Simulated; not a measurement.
# O15S4Li4K4, r2SCAN: a self-consistent calculation at fixed positions

Program: an electronic-structure code (development build), plane waves with its own PAW datasets. The cell is a crystal's, with a point defect. It was generated, and needn't be a real material.

## Input

Lengths are in Å, energies in eV and positions fractional. Keys for the starting density, mixing and convergence are left out.

```yaml
crystal:
  lattice:
    - [7.702244, 4.429585, -0.001357]
    - [-2.573837, 4.440709, 0.017557]
    - [-0.015879, 0.024872, 8.717839]
  atoms:
    - { symbol: O, position: [0.297397, 0.638438, 0.957408] }
    - { symbol: O, position: [0.799792, 0.165542, 0.958104] }
    - { symbol: O, position: [0.333179, 0.286182, 0.458958] }
    - { symbol: O, position: [0.832644, 0.766498, 0.452674] }
    - { symbol: O, position: [0.032396, 0.630289, 0.952244] }
    - { symbol: O, position: [0.523804, 0.115423, 0.944144] }
    - { symbol: O, position: [0.200586, 0.849775, 0.456893] }
    - { symbol: O, position: [0.697844, 0.36286, 0.459978] }
    - { symbol: O, position: [0.174586, 0.241665, 0.95056] }
    - { symbol: O, position: [0.670962, 0.735981, 0.958297] }
    - { symbol: O, position: [0.473529, 0.880689, 0.449637] }
    - { symbol: O, position: [0.971281, 0.373634, 0.455036] }
    - { symbol: S, position: [0.153387, 0.485585, 0.898737] }
    - { symbol: S, position: [0.670517, 0.993999, 0.907851] }
    - { symbol: S, position: [0.339365, 0.008076, 0.400521] }
    - { symbol: S, position: [0.830651, 0.494556, 0.402414] }
    - { symbol: Li, position: [0.166581, 0.50311, 0.511288] }
    - { symbol: Li, position: [0.664535, 0.99472, 0.513745] }
    - { symbol: Li, position: [0.325556, 0.997994, 0.007356] }
    - { symbol: Li, position: [0.83135, 0.502992, 0.009451] }
    - { symbol: K, position: [0.999099, 0.996595, 0.187979] }
    - { symbol: K, position: [0.495024, 0.502422, 0.200439] }
    - { symbol: K, position: [0.993869, 0.009674, 0.698026] }
    - { symbol: K, position: [0.507584, 0.510057, 0.69568] }
    - { symbol: O, position: [0.166341, 0.503529, 0.739526] }
    - { symbol: O, position: [0.335428, 0.994287, 0.235312] }
    - { symbol: O, position: [0.833128, 0.485439, 0.230334] }
kpoints:
  mp_grid: { grid: [2, 4, 2], shift: [0.5, 0.5, 0.0] }
magnetization:
  spin_polarized: false
scf:
  occupations: { method: fermi_dirac }
  lower_state_search: "off"
hamiltonian:
  pseudopotentials: { kind: paw }
  xc: r2scan
basis:
  ecutwfc: 500
```

## Result

- Free energy: -19154.3492 eV per cell, -709.4203 eV per atom (its zero depends on the PAW datasets)
- Energy extrapolated to zero smearing: -19154.3492 eV per cell
- Valence electrons: 162
- k-points at the start of the run: 8
- Spin: not polarised

Electrons near each atom are the smooth valence density's integral over a sphere (radii in Å: O 0.95, S 1.32, Li 1.40, K 1.40). The spheres may overlap, only waves up to 11 Å⁻¹ are summed, and the values aren't ionic charges.

| Atom | Electrons |
|---|---|
| O 1 | 5.89 |
| O 2 | 5.95 |
| O 3 | 5.92 |
| O 4 | 6.00 |
| O 5 | 6.12 |
| O 6 | 5.97 |
| O 7 | 5.89 |
| O 8 | 6.03 |
| O 9 | 6.21 |
| O 10 | 6.10 |
| O 11 | 6.07 |
| O 12 | 6.00 |
| S 13 | 11.45 |
| S 14 | 9.24 |
| S 15 | 10.10 |
| S 16 | 10.35 |
| Li 17 | 3.76 |
| Li 18 | 3.30 |
| Li 19 | 3.65 |
| Li 20 | 3.92 |
| K 21 | 7.82 |
| K 22 | 7.82 |
| K 23 | 7.82 |
| K 24 | 7.81 |
| O 25 | 6.13 |
| O 26 | 6.04 |
| O 27 | 5.96 |

Long-wave Fourier components of the smooth valence density, as its integral over the cell times exp(-iG·r), in electrons:

| h k l | d, Å | Re | Im |
|---|---|---|---|
| 1 0 0 | 8.885 | 2.88 | -4.51 |
| 0 0 1 | 8.718 | 1.27 | -5.16 |
| 1 0 -1 | 6.224 | -3.56 | -3.27 |
| 1 0 1 | 6.222 | 5.51 | 3.58 |
| 0 1 0 | 5.133 | -6.86 | -0.16 |
| 1 -1 0 | 4.451 | -4.24 | -2.84 |
| 2 0 0 | 4.442 | -1.85 | 4.83 |
| 1 1 0 | 4.438 | -2.91 | -4.87 |
| 0 1 1 | 4.436 | 1.83 | -5.07 |
| 0 1 -1 | 4.410 | 0.61 | 4.97 |
| 0 0 2 | 4.359 | 31.4 | 27.7 |
| 1 -1 -1 | 3.974 | 23.0 | 10.6 |
| 1 1 1 | 3.964 | -24.1 | 13.0 |
| 2 0 -1 | 3.959 | -26.4 | -14.9 |

This state isn't known to be the ground state.
